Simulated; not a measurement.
# Sn4Ru8Ce2, PBE: a self-consistent calculation at fixed positions

Program: an electronic-structure code (development build), plane waves with its own PAW datasets. The cell is a known structure type with other elements put in, at an estimated volume. It was generated, and needn't be a real material.

## Input

Lengths are in Å, energies in eV and positions fractional. Keys for the starting density, mixing and convergence are left out.

```yaml
crystal:
  lattice:
    - [-4.008569, 4.008569, 4.068545]
    - [4.008569, -4.008569, 4.068545]
    - [4.008569, 4.008569, -4.068545]
  atoms:
    - { symbol: Sn, position: [0.606, 0.606, 0.712] }
    - { symbol: Sn, position: [0.394, 0.106, 0.0] }
    - { symbol: Sn, position: [0.894, 0.894, 0.288] }
    - { symbol: Sn, position: [0.106, 0.394, 0.0] }
    - { symbol: Ru, position: [0.231, 0.208, 0.273] }
    - { symbol: Ru, position: [0.792, 0.065, 0.023] }
    - { symbol: Ru, position: [0.935, 0.958, 0.727] }
    - { symbol: Ru, position: [0.042, 0.769, 0.977] }
    - { symbol: Ru, position: [0.731, 0.458, 0.023] }
    - { symbol: Ru, position: [0.292, 0.269, 0.727] }
    - { symbol: Ru, position: [0.435, 0.708, 0.977] }
    - { symbol: Ru, position: [0.542, 0.565, 0.273] }
    - { symbol: Ce, position: [0.5, 0.0, 0.5] }
    - { symbol: Ce, position: [0.0, 0.5, 0.5] }
kpoints:
  mp_grid: { grid: [3, 3, 3], shift: [0.5, 0.5, 0.5] }
magnetization:
  spin_polarized: false
scf:
  occupations: { method: fermi_dirac, width: 0.0245 }
  lower_state_search: "off"
hamiltonian:
  pseudopotentials: { kind: paw }
  xc: pbe
basis:
  ecutwfc: 420
```

## Result

- Free energy: -84276.6877 eV per cell, -6019.7634 eV per atom (its zero depends on the PAW datasets)
- Energy extrapolated to zero smearing: -84276.6584 eV per cell
- Valence electrons: 208
- k-points at the start of the run: 6
- Spin: not polarised

Electrons near each atom are the smooth valence density's integral over a sphere (radii in Å: Sn 1.40, Ru 1.40, Ce 1.40). The spheres may overlap, only waves up to 11 Å⁻¹ are summed, and the values aren't ionic charges.

| Atom | Electrons |
|---|---|
| Sn 1 | 12.67 |
| Sn 2 | 12.67 |
| Sn 3 | 12.67 |
| Sn 4 | 12.67 |
| Ru 5 | 15.37 |
| Ru 6 | 15.37 |
| Ru 7 | 15.37 |
| Ru 8 | 15.37 |
| Ru 9 | 15.37 |
| Ru 10 | 15.37 |
| Ru 11 | 15.37 |
| Ru 12 | 15.37 |
| Ce 13 | 9.33 |
| Ce 14 | 9.33 |

Long-wave Fourier components of the smooth valence density, as its integral over the cell times exp(-iG·r), in electrons:

| h k l | d, Å | Re | Im |
|---|---|---|---|
| 0 0 1 | 5.669 | 46.7 | 0.00 |
| 1 -1 0 | 5.669 | 46.7 | 0.00 |
| 1 1 -1 | 4.069 | 21.9 | 0.00 |
| 1 -1 1 | 4.009 | -9.79 | 0.00 |
| 1 -1 -1 | 4.009 | -9.79 | 0.00 |
| 0 2 -1 | 3.305 | -6.38 | 0.00 |
| 1 1 0 | 3.305 | -6.38 | 0.00 |
| 1 1 -2 | 3.305 | -6.38 | 0.00 |
| 2 0 -1 | 3.305 | -6.38 | 0.00 |
| 0 1 1 | 3.281 | -4.50 | 4.00 |
| 0 1 -2 | 3.281 | 4.50 | 4.00 |
| 1 0 1 | 3.281 | 4.50 | 4.00 |
| 1 0 -2 | 3.281 | -4.50 | 4.00 |
| 1 -2 0 | 3.281 | 4.50 | 4.00 |

This state isn't known to be the ground state.
